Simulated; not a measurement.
# Ge4Lu4Au4, PBE: a self-consistent calculation at fixed positions

Program: an electronic-structure code (development build), plane waves with its own PAW datasets. The cell is a slab in vacuum. It was generated, and needn't be a real material.

## Input

Lengths are in Å, energies in eV and positions fractional. Keys for the starting density, mixing and convergence are left out.

```yaml
crystal:
  lattice:
    - [7.106646, 0.0, 0.0]
    - [0.056215, 4.34632, 0.0]
    - [0.0, 0.0, 18.826983]
  atoms:
    - { symbol: Ge, position: [0.681733, 0.37695, 0.099316] }
    - { symbol: Ge, position: [0.69844, 0.872695, 0.30409] }
    - { symbol: Ge, position: [0.158968, 0.896625, 0.156895] }
    - { symbol: Ge, position: [0.249217, 0.334019, 0.365088] }
    - { symbol: Lu, position: [0.015565, 0.830261, 0.042438] }
    - { symbol: Lu, position: [0.993504, 0.457994, 0.225199] }
    - { symbol: Lu, position: [0.489279, 0.841416, 0.041564] }
    - { symbol: Lu, position: [0.455038, 0.443379, 0.240227] }
    - { symbol: Au, position: [0.305008, 0.370084, 0.098346] }
    - { symbol: Au, position: [0.30762, 0.963796, 0.306373] }
    - { symbol: Au, position: [0.839572, 0.935323, 0.158154] }
    - { symbol: Au, position: [0.804875, 0.410581, 0.362966] }
kpoints:
  mp_grid: { grid: [3, 4, 1], shift: [0.5, 0.5, 0.0] }
magnetization:
  spin_polarized: false
scf:
  occupations: { method: fermi_dirac }
  lower_state_search: "off"
hamiltonian:
  pseudopotentials: { kind: paw }
  xc: pbe
basis:
  ecutwfc: 420
```

## Result

- Free energy: -128703.8151 eV per cell, -10725.3179 eV per atom (its zero depends on the PAW datasets)
- Energy extrapolated to zero smearing: -128703.6903 eV per cell
- Valence electrons: 232
- k-points at the start of the run: 6
- Spin: not polarised

Electrons near each atom are the smooth valence density's integral over a sphere (radii in Å: Ge 1.40, Lu 1.40, Au 1.40). The spheres may overlap, only waves up to 11 Å⁻¹ are summed, and the values aren't ionic charges.

| Atom | Electrons |
|---|---|
| Ge 1 | 13.14 |
| Ge 2 | 12.99 |
| Ge 3 | 13.65 |
| Ge 4 | 13.64 |
| Lu 5 | 23.04 |
| Lu 6 | 23.05 |
| Lu 7 | 22.94 |
| Lu 8 | 23.02 |
| Au 9 | 18.10 |
| Au 10 | 18.40 |
| Au 11 | 18.31 |
| Au 12 | 17.81 |

Long-wave Fourier components of the smooth valence density, as its integral over the cell times exp(-iG·r), in electrons:

| h k l | d, Å | Re | Im |
|---|---|---|---|
| 0 0 1 | 18.827 | 64.8 | -163 |
| 0 0 2 | 9.414 | -35.9 | -41.6 |
| 1 0 0 | 7.106 | 1.51 | -10.7 |
| 1 0 1 | 6.648 | -5.28 | -8.74 |
| 1 0 -1 | 6.648 | 8.19 | -3.45 |
| 0 0 3 | 6.276 | 29.9 | -24.6 |
| 1 0 2 | 5.671 | -6.66 | -8.33 |
| 1 0 -2 | 5.671 | 0.36 | 9.82 |
| 0 0 4 | 4.707 | -3.62 | -50.4 |
| 1 0 3 | 4.704 | -19.8 | -5.96 |
| 1 0 -3 | 4.704 | -22.4 | -2.96 |
| 0 1 0 | 4.346 | -9.53 | 10.1 |
| 0 1 1 | 4.235 | 11.6 | 48.6 |
| 0 1 -1 | 4.235 | 23.1 | 14.1 |

This state isn't known to be the ground state.
